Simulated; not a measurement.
# TiOsPd2Rh2As2, PBE: a self-consistent calculation at fixed positions

Program: an electronic-structure code (development build), plane waves with its own PAW datasets. The cell is a stack of two films. It was generated, and needn't be a real material.

## Input

Lengths are in Å, energies in eV and positions fractional. Keys for the starting density, mixing and convergence are left out.

```yaml
crystal:
  lattice:
    - [3.347711, 0.030624, -0.003409]
    - [-0.030624, -3.36206, 0.069665]
    - [-0.010835, -0.22144, 10.086138]
  atoms:
    - { symbol: Ti, position: [0.539258, 0.654999, 0.184364] }
    - { symbol: Os, position: [0.070856, 0.142463, 0.071594] }
    - { symbol: Pd, position: [0.200849, 0.959356, 0.633856] }
    - { symbol: Pd, position: [0.721216, 0.471881, 0.634188] }
    - { symbol: Rh, position: [0.715799, 0.006202, 0.447195] }
    - { symbol: Rh, position: [0.211415, 0.441022, 0.806951] }
    - { symbol: As, position: [0.72654, 0.998194, 0.88304] }
    - { symbol: As, position: [0.21628, 0.489323, 0.391053] }
kpoints:
  mp_grid: { grid: [5, 5, 2], shift: [0.0, 0.0, 0.5] }
magnetization:
  spin_polarized: false
scf:
  occupations: { method: fermi_dirac }
  lower_state_search: "off"
hamiltonian:
  pseudopotentials: { kind: paw }
  xc: pbe
basis:
  ecutwfc: 420
```

## Result

- Free energy: -50343.1499 eV per cell, -6292.8937 eV per atom (its zero depends on the PAW datasets)
- Energy extrapolated to zero smearing: -50343.0582 eV per cell
- Valence electrons: 128
- k-points at the start of the run: 25
- Spin: not polarised

Electrons near each atom are the smooth valence density's integral over a sphere (radii in Å: Ti 1.40, Os 1.40, Pd 1.40, Rh 1.40, As 1.40). The spheres may overlap, only waves up to 11 Å⁻¹ are summed, and the values aren't ionic charges.

| Atom | Electrons |
|---|---|
| Ti 1 | 11.16 |
| Os 2 | 14.97 |
| Pd 3 | 18.34 |
| Pd 4 | 18.33 |
| Rh 5 | 16.87 |
| Rh 6 | 17.02 |
| As 7 | 14.67 |
| As 8 | 14.59 |

Long-wave Fourier components of the smooth valence density, as its integral over the cell times exp(-iG·r), in electrons:

| h k l | d, Å | Re | Im |
|---|---|---|---|
| 0 0 1 | 10.079 | -14.9 | 19.2 |
| 0 0 2 | 5.040 | 2.22 | -4.38 |
| 0 0 3 | 3.360 | -2.60 | -8.94 |
| 0 1 0 | 3.359 | 2.50 | -5.67 |
| 1 0 0 | 3.347 | 4.04 | -1.86 |
| 0 1 1 | 3.228 | 10.3 | -4.13 |
| 1 0 -1 | 3.178 | 4.25 | -6.93 |
| 1 0 1 | 3.175 | 4.31 | 3.05 |
| 0 1 -1 | 3.147 | 0.28 | -6.37 |
| 0 1 2 | 2.852 | 23.6 | -6.75 |
| 1 0 -2 | 2.790 | 6.96 | 12.4 |
| 1 0 2 | 2.786 | 4.68 | 9.23 |
| 0 1 -2 | 2.742 | 16.6 | -4.66 |
| 0 0 4 | 2.520 | -35.0 | 8.54 |

This state isn't known to be the ground state.
